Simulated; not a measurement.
# Au8P11C, a composed functional: a self-consistent calculation at fixed positions

Program: an electronic-structure code (development build), plane waves with its own PAW datasets. The cell is a crystal's, with a point defect. It was generated, and needn't be a real material.

## Input

Lengths are in Å, energies in eV and positions fractional. Keys for the starting density, mixing and convergence are left out.

```yaml
crystal:
  lattice:
    - [5.704559, -0.00508, 0.004361]
    - [2.858535, -7.164045, -0.016339]
    - [-2.841714, -0.020231, -8.772856]
  atoms:
    - { symbol: Au, position: [0.108414, 0.772426, 0.982546] }
    - { symbol: Au, position: [0.595418, 0.812063, 0.485389] }
    - { symbol: Au, position: [0.893327, 0.229878, 0.998083] }
    - { symbol: Au, position: [0.376757, 0.2403, 0.501064] }
    - { symbol: Au, position: [0.731762, 0.516989, 0.241836] }
    - { symbol: Au, position: [0.251385, 0.510645, 0.765179] }
    - { symbol: Au, position: [0.243381, 0.479904, 0.239834] }
    - { symbol: Au, position: [0.779181, 0.487202, 0.775942] }
    - { symbol: P, position: [0.9593, 0.992938, 0.25996] }
    - { symbol: C, position: [0.465507, 0.978829, 0.758199] }
    - { symbol: P, position: [0.554562, 0.991838, 0.209868] }
    - { symbol: P, position: [0.074455, 0.006655, 0.727223] }
    - { symbol: P, position: [0.970474, 0.248715, 0.411874] }
    - { symbol: P, position: [0.469843, 0.241032, 0.899783] }
    - { symbol: P, position: [0.305332, 0.242785, 0.110461] }
    - { symbol: P, position: [0.789868, 0.239521, 0.597033] }
    - { symbol: P, position: [0.549529, 0.743964, 0.099111] }
    - { symbol: P, position: [0.031837, 0.739084, 0.600714] }
    - { symbol: P, position: [0.199648, 0.757118, 0.415725] }
    - { symbol: P, position: [0.694865, 0.749743, 0.892889] }
kpoints:
  mp_grid: { grid: [4, 3, 2], shift: [0.0, 0.0, 0.5] }
magnetization:
  spin_polarized: false
scf:
  occupations: { method: fermi_dirac }
  lower_state_search: "off"
hamiltonian:
  pseudopotentials: { kind: paw }
  xc: { exchange: r2scan, correlation: pbe }
basis:
  ecutwfc: 500
```

## Result

- Free energy: -113892.4092 eV per cell, -5694.6205 eV per atom (its zero depends on the PAW datasets)
- Energy extrapolated to zero smearing: -113892.3379 eV per cell
- Valence electrons: 211
- k-points at the start of the run: 12
- Spin: not polarised

Electrons near each atom are the smooth valence density's integral over a sphere (radii in Å: Au 1.40, P 1.39, C 1.06). The spheres may overlap, only waves up to 11 Å⁻¹ are summed, and the values aren't ionic charges.

| Atom | Electrons |
|---|---|
| Au 1 | 18.02 |
| Au 2 | 18.02 |
| Au 3 | 18.09 |
| Au 4 | 18.16 |
| Au 5 | 18.22 |
| Au 6 | 18.22 |
| Au 7 | 18.18 |
| Au 8 | 18.17 |
| P 9 | 4.75 |
| C 10 | 3.40 |
| P 11 | 5.17 |
| P 12 | 4.74 |
| P 13 | 5.06 |
| P 14 | 4.85 |
| P 15 | 5.69 |
| P 16 | 5.19 |
| P 17 | 5.65 |
| P 18 | 5.23 |
| P 19 | 4.95 |
| P 20 | 5.21 |

Long-wave Fourier components of the smooth valence density, as its integral over the cell times exp(-iG·r), in electrons:

| h k l | d, Å | Re | Im |
|---|---|---|---|
| 0 0 1 | 8.771 | 6.26 | 0.40 |
| 0 1 0 | 7.161 | -40.2 | -1.14 |
| 0 1 1 | 5.561 | -9.17 | 0.71 |
| 0 1 -1 | 5.533 | -7.92 | 1.47 |
| 1 1 0 | 5.079 | -5.62 | 0.85 |
| 1 1 -1 | 5.073 | 36.0 | -7.84 |
| 1 0 -1 | 5.072 | 33.0 | -2.47 |
| 1 0 0 | 5.068 | 1.49 | -2.42 |
| 0 0 2 | 4.385 | -2.89 | 8.26 |
| 1 1 1 | 3.933 | 28.5 | 1.20 |
| 1 0 -2 | 3.928 | 1.63 | -3.03 |
| 1 1 -2 | 3.924 | -0.46 | 0.34 |
| 1 0 1 | 3.922 | 32.4 | 8.64 |
| 0 1 2 | 3.748 | 48.4 | -5.04 |

This state isn't known to be the ground state.
